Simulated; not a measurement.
# PtCdC6N6, r2SCAN: a self-consistent calculation at fixed positions

Program: an electronic-structure code (development build), plane waves with its own PAW datasets. The cell is disordered. It was generated, and needn't be a real material.

## Input

Lengths are in Å, energies in eV and positions fractional. Keys for the starting density, mixing and convergence are left out.

```yaml
crystal:
  lattice:
    - [7.890873, -0.424138, -0.14853]
    - [-0.599809, 6.774061, -0.914872]
    - [-0.312791, 0.214737, 6.451593]
  atoms:
    - { symbol: Pt, position: [0.332866, 0.283163, 0.026221] }
    - { symbol: Cd, position: [0.63896, 0.982594, 0.314398] }
    - { symbol: C, position: [0.970654, 0.058007, 0.78627] }
    - { symbol: C, position: [0.175149, 0.605767, 0.751623] }
    - { symbol: C, position: [0.341539, 0.336318, 0.531246] }
    - { symbol: C, position: [0.816653, 0.363068, 0.6585] }
    - { symbol: C, position: [0.948545, 0.638447, 0.413856] }
    - { symbol: C, position: [0.751611, 0.416674, 0.075212] }
    - { symbol: "N", position: [0.317245, 0.955366, 0.626762] }
    - { symbol: "N", position: [0.272243, 0.685281, 0.292631] }
    - { symbol: "N", position: [0.014583, 0.789488, 0.054699] }
    - { symbol: "N", position: [0.731241, 0.728568, 0.706123] }
    - { symbol: "N", position: [0.062144, 0.062944, 0.387912] }
    - { symbol: "N", position: [0.628875, 0.069985, 0.824391] }
kpoints:
  mp_grid: { grid: [3, 3, 3], shift: [0.5, 0.0, 0.0] }
magnetization:
  spin_polarized: false
scf:
  occupations: { method: fermi_dirac }
  lower_state_search: "off"
hamiltonian:
  pseudopotentials: { kind: paw }
  xc: r2scan
basis:
  ecutwfc: 500
```

## Result

- Free energy: -24542.8406 eV per cell, -1753.0600 eV per atom (its zero depends on the PAW datasets)
- Energy extrapolated to zero smearing: -24542.5669 eV per cell
- Valence electrons: 92
- k-points at the start of the run: 14
- Spin: not polarised

Electrons near each atom are the smooth valence density's integral over a sphere (radii in Å: Pt 1.40, Cd 1.40, C 1.06, N 1.02). The spheres may overlap, only waves up to 11 Å⁻¹ are summed, and the values aren't ionic charges.

| Atom | Electrons |
|---|---|
| Pt 1 | 16.34 |
| Cd 2 | 18.26 |
| C 3 | 2.74 |
| C 4 | 2.74 |
| C 5 | 2.75 |
| C 6 | 2.79 |
| C 7 | 2.75 |
| C 8 | 2.77 |
| N 9 | 4.01 |
| N 10 | 4.02 |
| N 11 | 4.00 |
| N 12 | 4.04 |
| N 13 | 4.03 |
| N 14 | 4.05 |

Long-wave Fourier components of the smooth valence density, as its integral over the cell times exp(-iG·r), in electrons:

| h k l | d, Å | Re | Im |
|---|---|---|---|
| 1 0 0 | 7.801 | -9.34 | -0.84 |
| 0 1 0 | 6.758 | 17.3 | -6.73 |
| 0 0 1 | 6.410 | 1.60 | -9.19 |
| 1 -1 0 | 5.520 | 0.82 | 2.02 |
| 1 0 -1 | 5.168 | -5.29 | -16.7 |
| 0 1 -1 | 4.921 | -11.7 | -3.64 |
| 1 1 0 | 4.776 | -17.9 | 23.3 |
| 1 0 1 | 4.762 | -0.05 | -2.84 |
| 0 1 1 | 4.421 | -7.06 | -22.1 |
| 1 -1 1 | 4.243 | 21.4 | -5.52 |
| 1 -1 -1 | 4.126 | 3.81 | -14.2 |
| 1 1 -1 | 4.085 | -13.4 | 4.65 |
| 2 0 0 | 3.901 | -15.4 | -3.18 |
| 1 1 1 | 3.617 | 8.76 | 14.6 |

This state isn't known to be the ground state.
